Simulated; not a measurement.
# PbNbI3, r2SCAN0: a self-consistent calculation at fixed positions

Program: an electronic-structure code (development build), plane waves with its own PAW datasets. The cell is a known structure type with other elements put in, at an estimated volume. It was generated, and needn't be a real material.

## Input

Lengths are in Å, energies in eV and positions fractional. Keys for the starting density, mixing and convergence are left out.

```yaml
crystal:
  lattice:
    - [5.309576, 0.0, 0.0]
    - [0.0, 5.309576, 0.0]
    - [0.0, 0.0, 6.49147]
  atoms:
    - { symbol: Pb, position: [0.0, 0.0, 0.0] }
    - { symbol: Nb, position: [0.5, 0.5, 0.5677] }
    - { symbol: I, position: [0.5, 0.5, 0.2087] }
    - { symbol: I, position: [0.5, 0.0, 0.6919] }
    - { symbol: I, position: [0.0, 0.5, 0.6919] }
kpoints:
  mp_grid: { grid: [2, 2, 2], shift: [0, 0, 0] }
magnetization:
  spin_polarized: false
scf:
  occupations: { method: fermi_dirac }
hamiltonian:
  pseudopotentials: { kind: paw }
  xc: r2scan0
basis:
  ecutwfc: 500
```

## Result

The hybrid ran on the mesh above. Its free energy and density were then corrected to a 4×4×3 mesh, by adding the change that an r2SCAN run showed between the two meshes.

- Free energy: -39063.4758 eV per cell, -7812.6952 eV per atom (its zero depends on the PAW datasets)
- Valence electrons: 78
- k-points at the start of the run: 6
- Spin: not polarised

Electrons near each atom are the smooth valence density's integral over a sphere (radii in Å: Pb 1.40, Nb 1.40, I 1.40). The spheres may overlap, only waves up to 11 Å⁻¹ are summed, and the values aren't ionic charges.

| Atom | Electrons |
|---|---|
| Pb 1 | 11.83 |
| Nb 2 | 11.60 |
| I 3 | 15.29 |
| I 4 | 15.17 |
| I 5 | 15.17 |

Long-wave Fourier components of the smooth valence density, as its integral over the cell times exp(-iG·r), in electrons:

| h k l | d, Å | Re | Im |
|---|---|---|---|
| 0 0 1 | 6.492 | -5.13 | 18.0 |
| 0 1 0 | 5.310 | -13.2 | 0.00 |
| 1 0 0 | 5.310 | -13.2 | 0.00 |
| 0 1 1 | 4.110 | 14.6 | 8.54 |
| 0 1 -1 | 4.110 | 14.6 | -8.54 |
| 1 0 1 | 4.110 | 14.6 | 8.54 |
| 1 0 -1 | 4.110 | 14.6 | -8.54 |
| 1 1 0 | 3.754 | 5.49 | 0.00 |
| 1 -1 0 | 3.754 | 5.49 | 0.00 |
| 1 1 1 | 3.250 | 11.7 | -27.5 |
| 1 1 -1 | 3.250 | 11.7 | 27.5 |
| 1 -1 1 | 3.250 | 11.7 | -27.5 |
| 1 -1 -1 | 3.250 | 11.7 | 27.5 |
| 0 0 2 | 3.246 | -12.5 | -25.2 |

This state isn't known to be the ground state.
